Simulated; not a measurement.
# Hg4Na2, r2SCAN: a self-consistent calculation at fixed positions

Program: an electronic-structure code (development build), plane waves with its own PAW datasets. The cell is strained, with displaced atoms. It was generated, and needn't be a real material.

## Input

Lengths are in Å, energies in eV and positions fractional. Keys for the starting density, mixing and convergence are left out.

```yaml
crystal:
  lattice:
    - [2.537259, 4.413364, 0.000584]
    - [-2.549555, 4.420896, 3.273115]
    - [2.549924, -4.420244, 3.272523]
  atoms:
    - { symbol: Hg, position: [0.335663, 0.380296, 0.062226] }
    - { symbol: Hg, position: [0.357242, 0.922156, 0.601762] }
    - { symbol: Hg, position: [0.640788, 0.070152, 0.388564] }
    - { symbol: Hg, position: [0.646574, 0.604534, 0.92476] }
    - { symbol: Na, position: [0.99667, 0.005256, 0.004249] }
    - { symbol: Na, position: [0.999647, 0.495659, 0.507496] }
kpoints:
  mp_grid: { grid: [4, 4, 4], shift: [0.0, 0.0, 0.0] }
magnetization:
  spin_polarized: false
scf:
  occupations: { method: fermi_dirac }
  lower_state_search: "off"
hamiltonian:
  pseudopotentials: { kind: paw }
  xc: r2scan
basis:
  ecutwfc: 500
```

## Result

- Free energy: -58290.0101 eV per cell, -9715.0017 eV per atom (its zero depends on the PAW datasets)
- Energy extrapolated to zero smearing: -58289.9797 eV per cell
- Valence electrons: 98
- k-points at the start of the run: 36
- Spin: not polarised

Electrons near each atom are the smooth valence density's integral over a sphere (radii in Å: Hg 1.40, Na 1.40). The spheres may overlap, only waves up to 11 Å⁻¹ are summed, and the values aren't ionic charges.

| Atom | Electrons |
|---|---|
| Hg 1 | 18.60 |
| Hg 2 | 18.61 |
| Hg 3 | 18.61 |
| Hg 4 | 18.60 |
| Na 5 | 8.25 |
| Na 6 | 8.23 |

Long-wave Fourier components of the smooth valence density, as its integral over the cell times exp(-iG·r), in electrons:

| h k l | d, Å | Re | Im |
|---|---|---|---|
| 0 1 0 | 5.258 | 4.48 | -0.97 |
| 0 0 1 | 5.258 | 4.20 | 0.61 |
| 1 1 -1 | 4.417 | -15.3 | -0.34 |
| 0 1 -1 | 4.414 | -11.8 | 0.51 |
| 1 0 0 | 4.403 | -22.7 | -0.94 |
| 1 1 0 | 4.019 | -9.80 | -0.85 |
| 1 0 -1 | 4.018 | -4.59 | -0.09 |
| 0 1 1 | 3.273 | -38.2 | -4.27 |
| 1 2 -1 | 2.976 | 3.69 | 1.31 |
| 1 1 -2 | 2.975 | 1.90 | -1.68 |
| 1 0 1 | 2.967 | 3.08 | -0.91 |
| 1 -1 0 | 2.967 | 1.30 | 1.13 |
| 0 2 -1 | 2.684 | -5.33 | -1.21 |
| 0 1 -2 | 2.684 | -5.23 | -0.45 |

This state isn't known to be the ground state.
